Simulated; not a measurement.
# O2NaCu, B3LYP: a self-consistent calculation at fixed positions

Program: an electronic-structure code (development build), plane waves with its own PAW datasets. The cell is strained, with displaced atoms. It was generated, and needn't be a real material.

## Input

Lengths are in Å, energies in eV and positions fractional. Keys for the starting density, mixing and convergence are left out.

```yaml
crystal:
  lattice:
    - [2.716453, -0.009092, 0.012196]
    - [1.340514, 5.188848, 0.014606]
    - [1.370974, -0.03262, 3.142986]
  atoms:
    - { symbol: O, position: [0.467131, 0.229564, 0.908475] }
    - { symbol: O, position: [0.579323, 0.771104, 0.090209] }
    - { symbol: Na, position: [0.020354, 0.499252, 0.493435] }
    - { symbol: Cu, position: [0.00121, 0.00676, 0.003684], spin: 1.0 }
kpoints:
  mp_grid: { grid: [5, 2, 4], shift: [0, 0, 0] }
magnetization:
  spin_polarized: true
scf:
  occupations: { method: fermi_dirac }
hamiltonian:
  pseudopotentials: { kind: paw }
  xc: b3lyp
basis:
  ecutwfc: 420
```

## Result

The hybrid ran on the mesh above. Its free energy and density were then corrected to a 7×4×6 mesh, by adding the change that a BLYP run showed between the two meshes.

- Free energy: -9259.8393 eV per cell, -2314.9598 eV per atom (its zero depends on the PAW datasets)
- Valence electrons: 40
- k-points at the start of the run: 22
- Spin: collinear, with every site's spin moment under 0.01 μB

Electrons near each atom are the smooth valence density's integral over a sphere (radii in Å: O 0.95, Na 1.40, Cu 1.40). The spheres may overlap, only waves up to 11 Å⁻¹ are summed, and the values aren't ionic charges.

| Atom | Electrons |
|---|---|
| O 1 | 5.73 |
| O 2 | 5.68 |
| Na 3 | 8.51 |
| Cu 4 | 19.90 |

Long-wave Fourier components of the smooth valence density, as its integral over the cell times exp(-iG·r), in electrons:

| h k l | d, Å | Re | Im |
|---|---|---|---|
| 0 1 0 | 5.193 | 10.5 | -0.75 |
| 0 0 1 | 3.137 | 15.6 | -0.58 |
| 0 1 -1 | 2.694 | 16.4 | -0.48 |
| 0 1 1 | 2.676 | 25.2 | -0.60 |
| 0 2 0 | 2.597 | 11.7 | -1.05 |
| 1 0 1 | 2.436 | 2.33 | 0.77 |
| 1 1 1 | 2.426 | 12.4 | -0.48 |
| 1 0 0 | 2.419 | 11.8 | 0.17 |
| 1 1 0 | 2.415 | 3.41 | 0.62 |
| 1 -1 1 | 2.036 | 21.4 | -1.00 |
| 1 -1 0 | 2.022 | 7.48 | 0.90 |
| 1 2 1 | 2.018 | 8.33 | -1.25 |
| 1 2 0 | 2.016 | 21.8 | -2.46 |
| 0 2 -1 | 2.007 | 0.27 | -0.48 |

This state isn't known to be the ground state.
